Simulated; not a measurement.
# P4, a composed functional: a self-consistent calculation at fixed positions

Program: an electronic-structure code (development build), plane waves with its own PAW datasets. The cell is disordered. It was generated, and needn't be a real material.

## Input

Lengths are in Å, energies in eV and positions fractional. Keys for the starting density, mixing and convergence are left out.

```yaml
crystal:
  lattice:
    - [4.622299, -0.98969, -1.227653]
    - [0.219127, 4.557718, -0.430707]
    - [0.277433, 0.3232, 3.947434]
  atoms:
    - { symbol: P, position: [0.149267, 0.448247, 0.487481] }
    - { symbol: P, position: [0.059089, 0.004534, 0.961702] }
    - { symbol: P, position: [0.709741, 0.454315, 0.854871] }
    - { symbol: P, position: [0.560832, 0.933637, 0.43335] }
kpoints:
  mp_grid: { grid: [4, 4, 5], shift: [0.5, 0.5, 0.5] }
magnetization:
  spin_polarized: false
scf:
  occupations: { method: cold, width: 0.1851 }
  lower_state_search: "off"
hamiltonian:
  pseudopotentials: { kind: paw }
  xc: { exchange: { pbe: 0.69, rpbe: 0.31 }, correlation: pbesol }
basis:
  ecutwfc: 420
```

## Result

- Free energy: -3032.2369 eV per cell, -758.0592 eV per atom (its zero depends on the PAW datasets)
- Energy extrapolated to zero smearing: -3032.2348 eV per cell
- Valence electrons: 20
- k-points at the start of the run: 40
- Spin: not polarised

Electrons near each atom are the smooth valence density's integral over a sphere (radii in Å: P 1.39). The spheres may overlap, only waves up to 11 Å⁻¹ are summed, and the values aren't ionic charges.

| Atom | Electrons |
|---|---|
| P 1 | 3.95 |
| P 2 | 3.96 |
| P 3 | 3.96 |
| P 4 | 3.94 |

Long-wave Fourier components of the smooth valence density, as its integral over the cell times exp(-iG·r), in electrons:

| h k l | d, Å | Re | Im |
|---|---|---|---|
| 1 0 0 | 4.740 | 1.09 | 0.56 |
| 0 1 0 | 4.540 | 0.05 | -0.69 |
| 0 0 1 | 3.887 | -0.86 | 1.39 |
| 1 -1 0 | 3.529 | -0.20 | 0.75 |
| 1 0 -1 | 3.359 | 3.31 | 0.73 |
| 1 1 0 | 3.074 | -0.72 | -1.26 |
| 0 1 -1 | 3.008 | 0.18 | 0.93 |
| 0 1 1 | 2.901 | 1.35 | -1.64 |
| 1 -1 -1 | 2.789 | 0.82 | -4.17 |
| 1 0 1 | 2.744 | 0.56 | 1.41 |
| 1 1 -1 | 2.619 | 2.47 | -2.92 |
| 1 -1 1 | 2.467 | 2.85 | -1.88 |
| 2 0 0 | 2.370 | 0.21 | -2.23 |
| 0 2 0 | 2.270 | 2.17 | 1.21 |

This state isn't known to be the ground state.
